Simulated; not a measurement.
# Br6TeCs2, revPBE: a self-consistent calculation at fixed positions

Program: an electronic-structure code (development build), plane waves with its own PAW datasets. The cell is strained, with displaced atoms. It was generated, and needn't be a real material.

## Input

Lengths are in Å, energies in eV and positions fractional. Keys for the starting density, mixing and convergence are left out.

```yaml
crystal:
  lattice:
    - [0.142102, 5.504841, 5.401398]
    - [5.553988, 0.105711, 5.437789]
    - [5.620307, 5.607551, 0.039392]
  atoms:
    - { symbol: Br, position: [0.762872, 0.263925, 0.206819] }
    - { symbol: Br, position: [0.226543, 0.77924, 0.221327] }
    - { symbol: Br, position: [0.27577, 0.720927, 0.772591] }
    - { symbol: Br, position: [0.756071, 0.238997, 0.754197] }
    - { symbol: Br, position: [0.234821, 0.224566, 0.763947] }
    - { symbol: Br, position: [0.755387, 0.760191, 0.242591] }
    - { symbol: Te, position: [0.033146, 0.009957, 0.972579] }
    - { symbol: Cs, position: [0.232987, 0.275503, 0.243478] }
    - { symbol: Cs, position: [0.746463, 0.738851, 0.762708] }
kpoints:
  mp_grid: { grid: [3, 3, 3], shift: [0.5, 0.5, 0.0] }
magnetization:
  spin_polarized: false
scf:
  occupations: { method: fermi_dirac, width: 0.0756 }
  lower_state_search: "off"
hamiltonian:
  pseudopotentials: { kind: paw }
  xc: revpbe
basis:
  ecutwfc: 420
```

## Result

- Free energy: -35075.4878 eV per cell, -3897.2764 eV per atom (its zero depends on the PAW datasets)
- Energy extrapolated to zero smearing: -35075.4878 eV per cell
- Valence electrons: 76
- k-points at the start of the run: 14
- Spin: not polarised

Electrons near each atom are the smooth valence density's integral over a sphere (radii in Å: Br 1.40, Te 1.40, Cs 1.40). The spheres may overlap, only waves up to 11 Å⁻¹ are summed, and the values aren't ionic charges.

| Atom | Electrons |
|---|---|
| Br 1 | 6.09 |
| Br 2 | 6.19 |
| Br 3 | 6.08 |
| Br 4 | 6.09 |
| Br 5 | 6.32 |
| Br 6 | 6.09 |
| Te 7 | 14.18 |
| Cs 8 | 6.70 |
| Cs 9 | 6.70 |

Long-wave Fourier components of the smooth valence density, as the integral over the cell of the density times exp(-iG·r), in electrons:

| h k l | d, Å | Re | Im |
|---|---|---|---|
| 1 1 1 | 6.428 | 17.2 | -0.87 |
| 0 0 1 | 6.366 | 18.7 | 2.41 |
| 0 1 0 | 6.267 | 13.2 | -0.74 |
| 1 0 0 | 6.212 | 15.2 | -2.28 |
| 0 1 1 | 5.513 | 11.5 | 1.52 |
| 1 0 1 | 5.500 | 11.6 | -2.92 |
| 1 1 0 | 5.399 | 11.2 | -5.37 |
| 1 1 2 | 3.970 | 12.5 | -0.76 |
| 1 2 1 | 3.885 | 11.7 | -3.22 |
| 2 1 1 | 3.853 | 11.3 | -5.58 |
| 0 1 -1 | 3.853 | 11.2 | -2.40 |
| 1 0 -1 | 3.831 | 11.1 | -2.46 |
| 1 -1 0 | 3.822 | 11.7 | -0.30 |
| 1 2 2 | 3.365 | 9.68 | 0.20 |

This state isn't known to be the ground state.
